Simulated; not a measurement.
# O4Ti2, r2SCAN with spin-orbit coupling: a self-consistent calculation at fixed positions

Program: an electronic-structure code (development build), plane waves with its own PAW datasets. The cell is a known structure type with other elements put in, at an estimated volume. It was generated, and needn't be a real material.

## Input

Lengths are in Å, energies in eV and positions fractional. Keys for the starting density, mixing and convergence are left out.

```yaml
crystal:
  lattice:
    - [4.50027, 0.0, 0.0]
    - [0.0, 4.50027, 0.0]
    - [0.0, 0.0, 3.097758]
  atoms:
    - { symbol: O, position: [0.307, 0.307, 0.0] }
    - { symbol: O, position: [0.193, 0.807, 0.5] }
    - { symbol: O, position: [0.693, 0.693, 0.0] }
    - { symbol: O, position: [0.807, 0.193, 0.5] }
    - { symbol: Ti, position: [0.0, 0.0, 0.0], spin: 1, spin_axis: [0.0, 0.0, 1.0] }
    - { symbol: Ti, position: [0.5, 0.5, 0.5], spin: 1, spin_axis: [0.0, 0.0, 1.0] }
kpoints:
  mp_grid: { grid: [4, 4, 6], shift: [0.0, 0.0, 0.0] }
magnetization:
  noncollinear: true
  spin_orbit: true
scf:
  occupations: { method: fermi_dirac }
hamiltonian:
  pseudopotentials: { kind: paw_fr }
  xc: r2scan
basis:
  ecutwfc: 500
```

## Result

- Free energy: -7290.7340 eV per cell, -1215.1223 eV per atom (its zero depends on the PAW datasets)
- Energy extrapolated to zero smearing: -7290.7340 eV per cell
- Valence electrons: 48
- k-points at the start of the run: 24
- Spin: spinor wavefunctions, with every site's spin moment under 0.01 μB

Electrons near each atom are the smooth valence density's integral over a sphere (radii in Å: O 0.95, Ti 1.40). The spheres may overlap, only waves up to 11 Å⁻¹ are summed, and the values aren't ionic charges.

| Atom | Electrons |
|---|---|
| O 1 | 5.79 |
| O 2 | 5.79 |
| O 3 | 5.79 |
| O 4 | 5.79 |
| Ti 5 | 11.76 |
| Ti 6 | 11.76 |

Long-wave Fourier components of the smooth valence density, as its integral over the cell times exp(-iG·r), in electrons:

| h k l | d, Å | Re | Im |
|---|---|---|---|
| 1 1 0 | 3.182 | 17.0 | 0.00 |
| 1 -1 0 | 3.182 | 17.0 | 0.00 |
| 0 1 1 | 2.552 | 6.73 | 0.00 |
| 0 1 -1 | 2.552 | 6.73 | 0.00 |
| 1 0 1 | 2.552 | 6.73 | 0.00 |
| 1 0 -1 | 2.552 | 6.73 | 0.00 |
| 0 2 0 | 2.250 | 0.34 | 0.00 |
| 2 0 0 | 2.250 | 0.34 | 0.00 |
| 1 1 1 | 2.220 | -12.3 | 0.00 |
| 1 1 -1 | 2.220 | -12.3 | 0.00 |
| 1 -1 1 | 2.220 | 12.3 | 0.00 |
| 1 -1 -1 | 2.220 | 12.3 | 0.00 |
| 1 2 0 | 2.013 | 7.56 | 0.00 |
| 1 -2 0 | 2.013 | -7.56 | 0.00 |

This state isn't known to be the ground state.
